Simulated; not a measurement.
# Cs2Ga6V2, r2SCAN with spin-orbit coupling: a self-consistent calculation at fixed positions

Program: an electronic-structure code (development build), plane waves with its own PAW datasets. The cell is a known structure type with other elements put in, then strained and with its atoms displaced. It was generated, and needn't be a real material.

## Input

Lengths are in Å, energies in eV and positions fractional. Keys for the starting density, mixing and convergence are left out.

```yaml
crystal:
  lattice:
    - [3.38449, 5.864347, -0.08291]
    - [-3.661016, 6.023999, -0.088624]
    - [0.004765, -0.082578, 5.761283]
  atoms:
    - { symbol: Cs, position: [0.321715, 0.315045, 0.291361] }
    - { symbol: Cs, position: [0.622976, 0.721848, 0.784244] }
    - { symbol: Ga, position: [0.187967, 0.677006, 0.747174] }
    - { symbol: Ga, position: [0.348823, 0.836945, 0.243079] }
    - { symbol: Ga, position: [0.176264, 0.160005, 0.750663] }
    - { symbol: Ga, position: [0.792571, 0.357313, 0.266574] }
    - { symbol: Ga, position: [0.680764, 0.158184, 0.789731] }
    - { symbol: Ga, position: [0.844351, 0.815208, 0.257218] }
    - { symbol: V, position: [0.963514, 0.990377, 0.007993] }
    - { symbol: V, position: [0.9806, 0.995443, 0.500471] }
kpoints:
  mp_grid: { grid: [3, 3, 3], shift: [0.5, 0.5, 0.5] }
magnetization:
  noncollinear: true
  spin_orbit: true
scf:
  occupations: { method: methfessel_paxton, width: 0.0351 }
hamiltonian:
  pseudopotentials: { kind: paw_fr }
  xc: r2scan
basis:
  ecutwfc: 500
```

## Result

- Free energy: -39899.9727 eV per cell, -3989.9973 eV per atom (its zero depends on the PAW datasets)
- Energy extrapolated to zero smearing: -39899.9728 eV per cell
- Valence electrons: 122
- k-points at the start of the run: 14
- Spin: spinor wavefunctions, with every site's spin moment under 0.01 μB

Electrons near each atom are the smooth valence density's integral over a sphere (radii in Å: Cs 1.40, Ga 1.40, V 1.40). The spheres may overlap, only waves up to 11 Å⁻¹ are summed, and the values aren't ionic charges.

| Atom | Electrons |
|---|---|
| Cs 1 | 6.76 |
| Cs 2 | 6.80 |
| Ga 3 | 11.94 |
| Ga 4 | 11.85 |
| Ga 5 | 11.85 |
| Ga 6 | 11.79 |
| Ga 7 | 12.26 |
| Ga 8 | 12.13 |
| V 9 | 12.54 |
| V 10 | 12.33 |

Long-wave Fourier components of the smooth valence density, as its integral over the cell times exp(-iG·r), in electrons:

| h k l | d, Å | Re | Im |
|---|---|---|---|
| 0 1 0 | 6.181 | 30.3 | 3.91 |
| 1 1 0 | 5.938 | 27.4 | 2.97 |
| 1 0 0 | 5.938 | 22.5 | 3.49 |
| 0 0 1 | 5.760 | 1.20 | -0.74 |
| 0 1 -1 | 4.247 | -6.81 | -3.08 |
| 1 1 -1 | 4.195 | 10.0 | -0.55 |
| 0 1 1 | 4.182 | 12.0 | 4.93 |
| 1 0 -1 | 4.163 | -15.0 | 3.60 |
| 1 0 1 | 4.106 | 10.3 | 3.67 |
| 1 1 1 | 4.076 | -8.23 | 4.00 |
| 1 2 0 | 3.520 | 6.07 | 4.47 |
| 1 -1 0 | 3.520 | 6.72 | 0.63 |
| 2 1 0 | 3.385 | 3.75 | 13.3 |
| 0 2 0 | 3.091 | -14.1 | 2.49 |

A later search on this cell and these settings reached a state 44 meV per atom lower, so the state above isn't the ground state.
